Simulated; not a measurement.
# ClLu, a composed functional: a self-consistent calculation at fixed positions

Program: an electronic-structure code (development build), plane waves with its own PAW datasets. The cell is a known structure type with other elements put in, at an estimated volume. It was generated, and needn't be a real material.

## Input

Lengths are in Å, energies in eV and positions fractional. Keys for the starting density, mixing and convergence are left out.

```yaml
crystal:
  lattice:
    - [0.0, 2.806865, 2.806865]
    - [2.806865, 0.0, 2.806865]
    - [2.806865, 2.806865, 0.0]
  atoms:
    - { symbol: Cl, position: [0.5, 0.5, 0.5] }
    - { symbol: Lu, position: [0.0, 0.0, 0.0] }
kpoints:
  mp_grid: { grid: [6, 6, 6], shift: [0.0, 0.0, 0.0] }
magnetization:
  spin_polarized: false
scf:
  occupations: { method: fermi_dirac, width: 0.0266 }
  lower_state_search: "off"
hamiltonian:
  pseudopotentials: { kind: paw }
  xc: { exchange: rpbe, correlation: lda }
basis:
  ecutwfc: 420
```

## Result

- Free energy: -15929.8401 eV per cell, -7964.9201 eV per atom (its zero depends on the PAW datasets)
- Energy extrapolated to zero smearing: -15929.8360 eV per cell
- Valence electrons: 32
- k-points at the start of the run: 16
- Spin: not polarised

Electrons near each atom are the smooth valence density's integral over a sphere (radii in Å: Cl 1.28, Lu 1.40). The spheres may overlap, only waves up to 11 Å⁻¹ are summed, and the values aren't ionic charges.

| Atom | Electrons |
|---|---|
| Cl 1 | 6.38 |
| Lu 2 | 22.89 |

Long-wave Fourier components of the smooth valence density, as its integral over the cell times exp(-iG·r), in electrons:

| h k l | d, Å | Re | Im |
|---|---|---|---|
| 0 0 1 | 3.241 | 14.1 | 0.00 |
| 0 1 0 | 3.241 | 14.1 | 0.00 |
| 1 0 0 | 3.241 | 14.1 | 0.00 |
| 1 1 1 | 3.241 | 14.1 | 0.00 |
| 0 1 1 | 2.807 | 19.6 | 0.00 |
| 1 0 1 | 2.807 | 19.6 | 0.00 |
| 1 1 0 | 2.807 | 19.6 | 0.00 |
| 0 1 -1 | 1.985 | 13.9 | 0.00 |
| 1 0 -1 | 1.985 | 13.9 | 0.00 |
| 1 1 2 | 1.985 | 13.9 | 0.00 |
| 1 2 1 | 1.985 | 13.9 | 0.00 |
| 1 -1 0 | 1.985 | 13.9 | 0.00 |
| 2 1 1 | 1.985 | 13.9 | 0.00 |
| 0 1 2 | 1.693 | 9.66 | 0.00 |

This state isn't known to be the ground state.
